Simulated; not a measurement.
# Fe4O4Cl4, PBE +U: a self-consistent calculation at fixed positions

Program: an electronic-structure code (development build), plane waves with its own PAW datasets. The cell matches entry 9009191 of the Crystallography Open Database, at 0.967 times its volume per atom.

## Input

Lengths are in Å, energies in eV and positions fractional. Keys for the starting density, mixing and convergence are left out.

```yaml
crystal:
  lattice:
    - [3.70850315, 0.0, 7.56534642]
    - [0.0, 3.26348277, 0.0]
    - [3.70850315, 0.0, -7.56534642]
  atoms:
    - { symbol: Fe, position: [0.0485, 0.5, 0.9515], spin: 4.0 }
    - { symbol: Fe, position: [0.5485, 0.5, 0.4515], spin: 4.0 }
    - { symbol: Fe, position: [0.2015, 0.0, 0.2985], spin: 4.0 }
    - { symbol: Fe, position: [0.7015, 0.0, 0.7985], spin: 4.0 }
    - { symbol: O, position: [0.4585, 0.0, 0.5415] }
    - { symbol: O, position: [0.9585, 0.0, 0.0415] }
    - { symbol: O, position: [0.2915, 0.5, 0.2085] }
    - { symbol: O, position: [0.7915, 0.5, 0.7085] }
    - { symbol: Cl, position: [0.1525, 0.0, 0.8475] }
    - { symbol: Cl, position: [0.6525, 0.0, 0.3475] }
    - { symbol: Cl, position: [0.0975, 0.5, 0.4025] }
    - { symbol: Cl, position: [0.5975, 0.5, 0.9025] }
kpoints:
  mp_grid: { grid: [3, 6, 3], shift: [0.0, 0.5, 0.0] }
magnetization:
  spin_polarized: true
scf:
  occupations: { method: gaussian, width: 0.0271 }
hamiltonian:
  pseudopotentials: { kind: paw }
  xc: pbe
  hubbard:
    projectors: all-electron-ortho-atomic
    sites: [{ species: Fe, l: d, u_eff: 6.49 }]
basis:
  ecutwfc: 420
```

## Result

- Free energy: -24498.9877 eV per cell, -2041.5823 eV per atom (its zero depends on the PAW datasets)
- Energy extrapolated to zero smearing: -24498.9877 eV per cell
- Valence electrons: 116
- k-points at the start of the run: 27 (the crystal's symmetry wasn't imposed)
- Spin: collinear
- Total spin moment of the cell: about 0.0 μB

Electrons near each atom are the smooth valence density's integral over a sphere (radii in Å: Fe 1.40, O 0.95, Cl 1.28). The spheres may overlap, only waves up to 11 Å⁻¹ are summed, and the values aren't ionic charges. The spin moments are the program's own, from other spheres that don't overlap.

| Atom | Electrons | Spin moment, μB |
|---|---|---|
| Fe 1 | 16.15 | 3.74 |
| Fe 2 | 16.15 | -3.74 |
| Fe 3 | 16.15 | -3.74 |
| Fe 4 | 16.15 | 3.74 |
| O 5 | 5.82 | -0.15 |
| O 6 | 5.82 | 0.15 |
| O 7 | 5.82 | -0.15 |
| O 8 | 5.82 | 0.15 |
| Cl 9 | 6.34 | 0.18 |
| Cl 10 | 6.34 | -0.18 |
| Cl 11 | 6.34 | -0.18 |
| Cl 12 | 6.34 | 0.18 |

Long-wave Fourier components of the smooth valence density, as its integral over the cell times exp(-iG·r), in electrons:

| h k l | d, Å | Re | Im |
|---|---|---|---|
| 1 0 -1 | 7.565 | 60.0 | 0.00 |
| 2 0 -2 | 3.783 | 13.0 | 0.00 |
| 0 0 2 | 3.330 | 0.00 | 32.4 |
| 2 0 0 | 3.330 | 0.00 | -32.4 |
| 1 1 -1 | 2.997 | 0.00 | 21.1 |
| 1 -1 -1 | 2.997 | 0.00 | 21.1 |
| 1 0 -3 | 2.648 | 0.00 | -17.7 |
| 3 0 -1 | 2.648 | 0.00 | -17.7 |
| 3 0 -3 | 2.522 | -1.26 | 0.00 |
| 2 1 -2 | 2.471 | 0.00 | 56.9 |
| 2 -1 -2 | 2.471 | 0.00 | 56.9 |
| 1 1 1 | 2.450 | -13.9 | 0.00 |
| 1 -1 1 | 2.450 | -13.9 | 0.00 |
| 0 1 2 | 2.331 | -21.2 | 0.00 |

This state isn't known to be the ground state.
